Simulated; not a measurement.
# EuAg4Sb8, PBEsol: a self-consistent calculation at fixed positions

Program: an electronic-structure code (development build), plane waves with its own PAW datasets. The cell is a known structure type with other elements put in, at an estimated volume. It was generated, and needn't be a real material.

## Input

Lengths are in Å, energies in eV and positions fractional. Keys for the starting density, mixing and convergence are left out.

```yaml
crystal:
  lattice:
    - [0.0, 0.0, 5.810706]
    - [4.949238, -4.949238, 2.905353]
    - [4.949238, 4.949238, -2.905353]
  atoms:
    - { symbol: Eu, position: [0.0, 0.0, 0.0] }
    - { symbol: Ag, position: [0.5, 0.0, 0.5] }
    - { symbol: Ag, position: [0.5, 0.5, 0.0] }
    - { symbol: Ag, position: [0.0, 0.0, 0.5] }
    - { symbol: Ag, position: [0.0, 0.5, 0.0] }
    - { symbol: Sb, position: [0.0, 0.34717, 0.34717] }
    - { symbol: Sb, position: [0.34717, 0.65283, 0.34717] }
    - { symbol: Sb, position: [0.0, 0.65283, 0.65283] }
    - { symbol: Sb, position: [0.65283, 0.34717, 0.65283] }
    - { symbol: Sb, position: [0.5, 0.78803, 0.78803] }
    - { symbol: Sb, position: [0.28803, 0.21197, 0.78803] }
    - { symbol: Sb, position: [0.5, 0.21197, 0.21197] }
    - { symbol: Sb, position: [0.71197, 0.78803, 0.21197] }
kpoints:
  mp_grid: { grid: [4, 3, 3], shift: [0.5, 0.0, 0.0] }
magnetization:
  spin_polarized: false
scf:
  occupations: { method: methfessel_paxton, width: 0.2369 }
  lower_state_search: "off"
hamiltonian:
  pseudopotentials: { kind: paw }
  xc: pbesol
basis:
  ecutwfc: 420
```

## Result

- Free energy: -90009.4169 eV per cell, -6923.8013 eV per atom (its zero depends on the PAW datasets)
- Energy extrapolated to zero smearing: -90009.3387 eV per cell
- Valence electrons: 213
- k-points at the start of the run: 12
- Spin: not polarised

Electrons near each atom are the smooth valence density's integral over a sphere (radii in Å: Eu 1.40, Ag 1.40, Sb 1.40). The spheres may overlap, only waves up to 11 Å⁻¹ are summed, and the values aren't ionic charges.

| Atom | Electrons |
|---|---|
| Eu 1 | 14.72 |
| Ag 2 | 18.18 |
| Ag 3 | 18.18 |
| Ag 4 | 18.18 |
| Ag 5 | 18.18 |
| Sb 6 | 13.07 |
| Sb 7 | 13.07 |
| Sb 8 | 13.07 |
| Sb 9 | 13.07 |
| Sb 10 | 13.19 |
| Sb 11 | 13.19 |
| Sb 12 | 13.19 |
| Sb 13 | 13.19 |

Long-wave Fourier components of the smooth valence density, as its integral over the cell times exp(-iG·r), in electrons:

| h k l | d, Å | Re | Im |
|---|---|---|---|
| 0 0 1 | 6.999 | -3.03 | 0.00 |
| 0 1 0 | 6.999 | -3.03 | 0.00 |
| 1 0 0 | 5.011 | -6.15 | 0.00 |
| 1 0 -1 | 5.011 | -6.16 | 0.00 |
| 1 1 0 | 5.011 | -6.16 | 0.00 |
| 1 1 -1 | 5.011 | -6.17 | 0.00 |
| 0 1 1 | 4.949 | -32.8 | 0.00 |
| 0 1 -1 | 4.949 | -32.8 | 0.00 |
| 1 0 1 | 3.521 | 5.61 | 0.00 |
| 1 0 -2 | 3.521 | 5.60 | 0.00 |
| 1 1 1 | 3.521 | 5.62 | 0.00 |
| 1 1 -2 | 3.521 | 5.61 | 0.00 |
| 1 2 0 | 3.521 | 5.60 | 0.00 |
| 1 2 -1 | 3.521 | 5.61 | 0.00 |

This state isn't known to be the ground state.
